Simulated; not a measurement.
# Cr2O2Br2, a composed functional: a self-consistent calculation at fixed positions

Program: an electronic-structure code (development build), plane waves with its own PAW datasets. The cell is strained, with displaced atoms. It was generated, and needn't be a real material.

## Input

Lengths are in Å, energies in eV and positions fractional. Keys for the starting density, mixing and convergence are left out.

```yaml
crystal:
  lattice:
    - [3.807946, 0.04411, 0.025822]
    - [0.036905, 3.210558, -0.001349]
    - [0.055882, -0.00349, 8.250658]
  atoms:
    - { symbol: Cr, position: [0.299932, 0.216208, 0.094655] }
    - { symbol: Cr, position: [0.779667, 0.719427, 0.90585] }
    - { symbol: O, position: [0.257119, 0.746819, 0.980386] }
    - { symbol: O, position: [0.713219, 0.308916, 0.012989] }
    - { symbol: Br, position: [0.262073, 0.691065, 0.307779] }
    - { symbol: Br, position: [0.725855, 0.246198, 0.704216] }
kpoints:
  mp_grid: { grid: [5, 6, 2], shift: [0.0, 0.0, 0.0] }
magnetization:
  spin_polarized: false
scf:
  occupations: { method: fermi_dirac, width: 0.0739 }
  lower_state_search: "off"
hamiltonian:
  pseudopotentials: { kind: paw }
  xc:
    exchange: { pbe: { weight: 1.0, kappa: 0.538, mu: 0.1324 } }
    correlation: lyp
basis:
  ecutwfc: 420
```

## Result

- Free energy: -13279.3436 eV per cell, -2213.2239 eV per atom (its zero depends on the PAW datasets)
- Energy extrapolated to zero smearing: -13279.2699 eV per cell
- Valence electrons: 54
- k-points at the start of the run: 32
- Spin: not polarised

Electrons near each atom are the smooth valence density's integral over a sphere (radii in Å: Cr 1.40, O 0.95, Br 1.40). The spheres may overlap, only waves up to 11 Å⁻¹ are summed, and the values aren't ionic charges.

| Atom | Electrons |
|---|---|
| Cr 1 | 14.82 |
| Cr 2 | 15.09 |
| O 3 | 5.83 |
| O 4 | 5.98 |
| Br 5 | 6.20 |
| Br 6 | 6.27 |

Long-wave Fourier components of the smooth valence density, as its integral over the cell times exp(-iG·r), in electrons:

| h k l | d, Å | Re | Im |
|---|---|---|---|
| 0 0 1 | 8.250 | 29.2 | 0.36 |
| 0 0 2 | 4.125 | 11.3 | 0.94 |
| 1 0 0 | 3.807 | -3.60 | 0.17 |
| 1 0 1 | 3.475 | -18.9 | 3.07 |
| 1 0 -1 | 3.439 | 14.5 | -2.22 |
| 0 1 0 | 3.210 | -2.70 | 0.16 |
| 0 1 -1 | 2.993 | 4.68 | 1.17 |
| 0 1 1 | 2.990 | -7.09 | -0.73 |
| 1 0 2 | 2.817 | -12.6 | 4.22 |
| 1 0 -2 | 2.779 | 10.3 | -4.38 |
| 0 0 3 | 2.750 | 8.15 | 0.08 |
| 0 1 -2 | 2.535 | 17.9 | 3.89 |
| 0 1 2 | 2.532 | -19.8 | -2.82 |
| 1 1 0 | 2.482 | -5.08 | 1.02 |

This state isn't known to be the ground state.
